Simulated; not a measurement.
# Sr4Pb2CdS9, r2SCAN: a self-consistent calculation at fixed positions

Program: an electronic-structure code (development build), plane waves with its own PAW datasets. The cell is a known structure type with other elements put in, at an estimated volume, with no exact symmetry. It was generated, and needn't be a real material.

## Input

Lengths are in Å, energies in eV and positions fractional. Keys for the starting density, mixing and convergence are left out.

```yaml
crystal:
  lattice:
    - [-0.00687436, 4.00174813, -0.00595639]
    - [6.59015275, -2.01214823, 0.02411137]
    - [2.55256605, 0.01771634, -14.93491978]
  atoms:
    - { symbol: Sr, position: [0.76348, 0.498009, 0.875661] }
    - { symbol: Sr, position: [0.253497, 0.504196, 0.122583] }
    - { symbol: Sr, position: [0.34256, 0.694899, 0.562831] }
    - { symbol: Sr, position: [0.665344, 0.313704, 0.433264] }
    - { symbol: Pb, position: [0.049067, 0.099721, 0.684303] }
    - { symbol: Pb, position: [0.955742, 0.913149, 0.312678] }
    - { symbol: Cd, position: [0.993923, 0.999988, 0.998657] }
    - { symbol: S, position: [0.646522, 0.279224, 0.037528] }
    - { symbol: S, position: [0.365981, 0.722351, 0.960415] }
    - { symbol: S, position: [0.110777, 0.23041, 0.84415] }
    - { symbol: S, position: [0.904579, 0.773842, 0.157004] }
    - { symbol: S, position: [0.997764, 0.993736, 0.498904] }
    - { symbol: S, position: [0.707059, 0.412137, 0.611245] }
    - { symbol: S, position: [0.296799, 0.579412, 0.385244] }
    - { symbol: S, position: [0.417393, 0.825229, 0.725443] }
    - { symbol: S, position: [0.604882, 0.181299, 0.27079] }
kpoints:
  mp_grid: { grid: [5, 3, 2], shift: [0.0, 0.5, 0.5] }
magnetization:
  spin_polarized: false
scf:
  occupations: { method: cold, width: 0.0183 }
  lower_state_search: "off"
hamiltonian:
  pseudopotentials: { kind: paw }
  xc: r2scan
basis:
  ecutwfc: 500
```

## Result

- Free energy: -54500.6252 eV per cell, -3406.2891 eV per atom (its zero depends on the PAW datasets)
- Energy extrapolated to zero smearing: -54500.6246 eV per cell
- Valence electrons: 142
- k-points at the start of the run: 15
- Spin: not polarised

Electrons near each atom are the smooth valence density's integral over a sphere (radii in Å: Sr 1.40, Pb 1.40, Cd 1.40, S 1.32). The spheres may overlap, only waves up to 11 Å⁻¹ are summed, and the values aren't ionic charges.

| Atom | Electrons |
|---|---|
| Sr 1 | 8.17 |
| Sr 2 | 8.16 |
| Sr 3 | 8.19 |
| Sr 4 | 8.20 |
| Pb 5 | 11.84 |
| Pb 6 | 11.85 |
| Cd 7 | 18.58 |
| S 8 | 5.32 |
| S 9 | 5.33 |
| S 10 | 5.34 |
| S 11 | 5.33 |
| S 12 | 5.36 |
| S 13 | 5.37 |
| S 14 | 5.38 |
| S 15 | 5.28 |
| S 16 | 5.29 |

Long-wave Fourier components of the smooth valence density, as its integral over the cell times exp(-iG·r), in electrons:

| h k l | d, Å | Re | Im |
|---|---|---|---|
| 0 0 1 | 14.943 | 6.55 | -0.18 |
| 0 0 2 | 7.471 | 15.6 | 0.32 |
| 0 1 0 | 6.496 | 15.9 | -0.65 |
| 0 1 1 | 6.354 | 10.8 | 0.12 |
| 0 1 -1 | 5.627 | -1.96 | 0.18 |
| 0 1 2 | 5.361 | 1.67 | 0.45 |
| 0 0 3 | 4.981 | 24.0 | 1.06 |
| 0 1 -2 | 4.544 | -4.37 | 1.00 |
| 0 1 3 | 4.312 | 24.5 | 0.03 |
| 1 -1 0 | 3.829 | 20.8 | 1.33 |
| 1 0 0 | 3.820 | 23.3 | 0.87 |
| 1 -1 -1 | 3.750 | 16.2 | 0.67 |
| 1 0 1 | 3.748 | 16.7 | 0.37 |
| 0 0 4 | 3.736 | 3.68 | 0.46 |

This state isn't known to be the ground state.
